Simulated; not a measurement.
# Sc8Hg3Rb2, a composed functional: a self-consistent calculation at fixed positions

Program: an electronic-structure code (development build), plane waves with its own PAW datasets. The cell is a known structure type with other elements put in, at an estimated volume. It was generated, and needn't be a real material.

## Input

Lengths are in Å, energies in eV and positions fractional. Keys for the starting density, mixing and convergence are left out.

```yaml
crystal:
  lattice:
    - [6.435314, 0.0, 0.0]
    - [3.217657, -9.366899, 0.0]
    - [2.055885, 0.0, -6.308622]
  atoms:
    - { symbol: Sc, position: [0.72101, 0.38498, 0.0633] }
    - { symbol: Sc, position: [0.10599, 0.61502, 0.0633] }
    - { symbol: Hg, position: [0.31906, 0.38868, 0.2081] }
    - { symbol: Hg, position: [0.70774, 0.61132, 0.2081] }
    - { symbol: Hg, position: [0.6267, 0.0, 0.133] }
    - { symbol: Rb, position: [0.74582, 0.24876, 0.5707] }
    - { symbol: Rb, position: [0.99458, 0.75124, 0.5707] }
    - { symbol: Sc, position: [0.9798, 0.0, 0.9] }
    - { symbol: Sc, position: [0.5067, 0.0, 0.4971] }
    - { symbol: Sc, position: [0.31705, 0.1963, 0.012] }
    - { symbol: Sc, position: [0.51335, 0.8037, 0.012] }
    - { symbol: Sc, position: [0.16879, 0.38982, 0.5705] }
    - { symbol: Sc, position: [0.55861, 0.61018, 0.5705] }
kpoints:
  mp_grid: { grid: [3, 2, 3], shift: [0.5, 0.5, 0.0] }
magnetization:
  spin_polarized: false
scf:
  occupations: { method: gaussian, width: 0.0472 }
  lower_state_search: "off"
hamiltonian:
  pseudopotentials: { kind: paw }
  xc: { exchange: r2scan, correlation: pbesol }
basis:
  ecutwfc: 500
```

## Result

- Free energy: -65233.3543 eV per cell, -5017.9503 eV per atom (its zero depends on the PAW datasets)
- Energy extrapolated to zero smearing: -65233.3403 eV per cell
- Valence electrons: 166
- k-points at the start of the run: 9
- Spin: not polarised

Electrons near each atom are the smooth valence density's integral over a sphere (radii in Å: Sc 1.40, Hg 1.40, Rb 1.40). The spheres may overlap, only waves up to 11 Å⁻¹ are summed, and the values aren't ionic charges.

| Atom | Electrons |
|---|---|
| Sc 1 | 9.60 |
| Sc 2 | 9.60 |
| Hg 3 | 19.20 |
| Hg 4 | 19.20 |
| Hg 5 | 19.20 |
| Rb 6 | 7.55 |
| Rb 7 | 7.55 |
| Sc 8 | 9.55 |
| Sc 9 | 9.56 |
| Sc 10 | 9.59 |
| Sc 11 | 9.59 |
| Sc 12 | 9.60 |
| Sc 13 | 9.60 |

Long-wave Fourier components of the smooth valence density, as its integral over the cell times exp(-iG·r), in electrons:

| h k l | d, Å | Re | Im |
|---|---|---|---|
| 0 1 0 | 9.367 | -13.8 | 0.00 |
| 0 0 1 | 6.309 | 25.6 | -36.8 |
| 1 0 0 | 5.816 | -28.9 | 13.2 |
| 1 1 0 | 5.816 | -28.9 | 13.2 |
| 0 1 1 | 5.232 | 8.79 | 16.3 |
| 0 1 -1 | 5.232 | 8.79 | -16.3 |
| 1 0 1 | 5.088 | 4.24 | 27.5 |
| 1 1 1 | 5.088 | 4.24 | 27.5 |
| 0 2 0 | 4.683 | 18.4 | 0.00 |
| 1 2 0 | 4.370 | 11.3 | 9.77 |
| 1 -1 0 | 4.370 | 11.3 | 9.77 |
| 1 2 1 | 4.035 | 4.31 | -8.42 |
| 1 -1 1 | 4.035 | 4.29 | -8.43 |
| 0 2 1 | 3.760 | 6.97 | -14.8 |

This state isn't known to be the ground state.
